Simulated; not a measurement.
# Br10Re4Ag2, PBE: a self-consistent calculation at fixed positions

Program: an electronic-structure code (development build), plane waves with its own PAW datasets. The cell is a known structure type with other elements put in, then strained and with its atoms displaced. It was generated, and needn't be a real material.

## Input

Lengths are in Å, energies in eV and positions fractional. Keys for the starting density, mixing and convergence are left out.

```yaml
crystal:
  lattice:
    - [-0.00743, 6.776388, 0.143043]
    - [7.92746, -3.396988, -0.195387]
    - [0.903634, -0.161883, -7.530329]
  atoms:
    - { symbol: Br, position: [0.476406, 0.176507, 0.57959] }
    - { symbol: Br, position: [0.27954, 0.850498, 0.927492] }
    - { symbol: Br, position: [0.52373, 0.805428, 0.403308] }
    - { symbol: Br, position: [0.668958, 0.171546, 0.086544] }
    - { symbol: Re, position: [0.353029, 0.20635, 0.926392] }
    - { symbol: Re, position: [0.137362, 0.790391, 0.56695] }
    - { symbol: Re, position: [0.646473, 0.786834, 0.094059] }
    - { symbol: Re, position: [0.850962, 0.217722, 0.41587] }
    - { symbol: Ag, position: [0.497268, 0.499316, 0.521224] }
    - { symbol: Ag, position: [0.984409, 0.49608, 0.957661] }
    - { symbol: Br, position: [0.133141, 0.423593, 0.656202] }
    - { symbol: Br, position: [0.705592, 0.542971, 0.851638] }
    - { symbol: Br, position: [0.854477, 0.565204, 0.340235] }
    - { symbol: Br, position: [0.291439, 0.427807, 0.171971] }
    - { symbol: Br, position: [0.047943, 0.9654, 0.247975] }
    - { symbol: Br, position: [0.903481, 0.99571, 0.780893] }
kpoints:
  mp_grid: { grid: [3, 3, 3], shift: [0.5, 0.5, 0.0] }
magnetization:
  spin_polarized: false
scf:
  occupations: { method: fermi_dirac }
  lower_state_search: "off"
hamiltonian:
  pseudopotentials: { kind: paw }
  xc: pbe
basis:
  ecutwfc: 420
```

## Result

- Free energy: -86468.7447 eV per cell, -5404.2965 eV per atom (its zero depends on the PAW datasets)
- Energy extrapolated to zero smearing: -86468.4033 eV per cell
- Valence electrons: 168
- k-points at the start of the run: 14
- Spin: not polarised

Electrons near each atom are the smooth valence density's integral over a sphere (radii in Å: Br 1.40, Re 1.40, Ag 1.40). The spheres may overlap, only waves up to 11 Å⁻¹ are summed, and the values aren't ionic charges.

| Atom | Electrons |
|---|---|
| Br 1 | 6.02 |
| Br 2 | 6.00 |
| Br 3 | 6.09 |
| Br 4 | 6.11 |
| Re 5 | 13.14 |
| Re 6 | 13.04 |
| Re 7 | 13.11 |
| Re 8 | 13.07 |
| Ag 9 | 18.10 |
| Ag 10 | 18.23 |
| Br 11 | 6.09 |
| Br 12 | 6.31 |
| Br 13 | 6.02 |
| Br 14 | 5.99 |
| Br 15 | 5.96 |
| Br 16 | 5.94 |

Long-wave Fourier components of the smooth valence density, as its integral over the cell times exp(-iG·r), in electrons:

| h k l | d, Å | Re | Im |
|---|---|---|---|
| 0 1 0 | 7.853 | -21.6 | -0.67 |
| 0 0 1 | 7.510 | 0.25 | 2.52 |
| 1 0 0 | 6.226 | -0.39 | 3.17 |
| 1 -1 0 | 6.211 | -0.12 | -4.98 |
| 0 1 1 | 5.834 | 7.05 | -7.70 |
| 0 1 -1 | 5.096 | -0.32 | 4.51 |
| 1 -1 -1 | 5.019 | -24.2 | -0.69 |
| 1 0 1 | 4.827 | 24.0 | 4.85 |
| 1 0 -1 | 4.760 | -8.48 | -1.68 |
| 1 -1 1 | 4.583 | 9.57 | -5.39 |
| 1 1 0 | 4.148 | -0.36 | 0.10 |
| 1 -2 0 | 4.135 | -0.63 | -3.75 |
| 0 2 0 | 3.926 | 3.05 | 4.36 |
| 1 -2 -1 | 3.844 | 58.9 | 0.97 |

This state isn't known to be the ground state.
